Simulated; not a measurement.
# Sc6RhTe2, r2SCAN: a self-consistent calculation at fixed positions

Program: an electronic-structure code (development build), plane waves with its own PAW datasets. The cell is strained, with displaced atoms. It was generated, and needn't be a real material.

## Input

Lengths are in Å, energies in eV and positions fractional. Keys for the starting density, mixing and convergence are left out.

```yaml
crystal:
  lattice:
    - [3.834158, 6.633817, 0.098931]
    - [-3.88693, 6.664286, -0.002544]
    - [0.05046, 0.027672, 3.820299]
  atoms:
    - { symbol: Sc, position: [0.222412, 0.732159, 0.002793] }
    - { symbol: Sc, position: [0.786662, 0.973299, 0.00754] }
    - { symbol: Sc, position: [0.994749, 0.216266, 0.994748] }
    - { symbol: Sc, position: [0.613684, 0.402599, 0.486463] }
    - { symbol: Sc, position: [0.36649, 0.032278, 0.524177] }
    - { symbol: Sc, position: [0.964335, 0.637939, 0.498499] }
    - { symbol: Rh, position: [0.042845, 0.960537, 0.501754] }
    - { symbol: Te, position: [0.345041, 0.320045, 0.012932] }
    - { symbol: Te, position: [0.650517, 0.681823, 0.049038] }
kpoints:
  mp_grid: { grid: [3, 3, 5], shift: [0.0, 0.5, 0.5] }
magnetization:
  spin_polarized: false
scf:
  occupations: { method: gaussian, width: 0.23 }
  lower_state_search: "off"
hamiltonian:
  pseudopotentials: { kind: paw }
  xc: r2scan
basis:
  ecutwfc: 500
```

## Result

- Free energy: -33255.3362 eV per cell, -3695.0374 eV per atom (its zero depends on the PAW datasets)
- Energy extrapolated to zero smearing: -33255.2404 eV per cell
- Valence electrons: 115
- k-points at the start of the run: 23
- Spin: not polarised

Electrons near each atom are the smooth valence density's integral over a sphere (radii in Å: Sc 1.40, Rh 1.40, Te 1.40). The spheres may overlap, only waves up to 11 Å⁻¹ are summed, and the values aren't ionic charges.

| Atom | Electrons |
|---|---|
| Sc 1 | 9.81 |
| Sc 2 | 9.68 |
| Sc 3 | 9.62 |
| Sc 4 | 9.46 |
| Sc 5 | 9.52 |
| Sc 6 | 9.56 |
| Rh 7 | 16.58 |
| Te 8 | 14.31 |
| Te 9 | 14.32 |

Long-wave Fourier components of the smooth valence density, as its integral over the cell times exp(-iG·r), in electrons:

| h k l | d, Å | Re | Im |
|---|---|---|---|
| 0 1 0 | 6.699 | 8.95 | 5.52 |
| 1 0 0 | 6.652 | 7.94 | -2.83 |
| 1 1 0 | 6.648 | 7.66 | 1.64 |
| 1 -1 0 | 3.859 | 24.6 | -12.7 |
| 1 2 0 | 3.857 | 11.3 | -0.34 |
| 2 1 0 | 3.830 | 21.5 | 1.10 |
| 0 0 1 | 3.819 | 9.26 | -4.04 |
| 1 0 1 | 3.356 | -6.88 | 4.00 |
| 0 2 0 | 3.350 | -2.16 | 0.58 |
| 0 1 -1 | 3.340 | -11.3 | -4.90 |
| 1 1 1 | 3.333 | -9.63 | 4.02 |
| 2 0 0 | 3.326 | 3.52 | -1.99 |
| 2 2 0 | 3.324 | 4.85 | -0.80 |
| 0 1 1 | 3.296 | -6.50 | 1.23 |

This state isn't known to be the ground state.
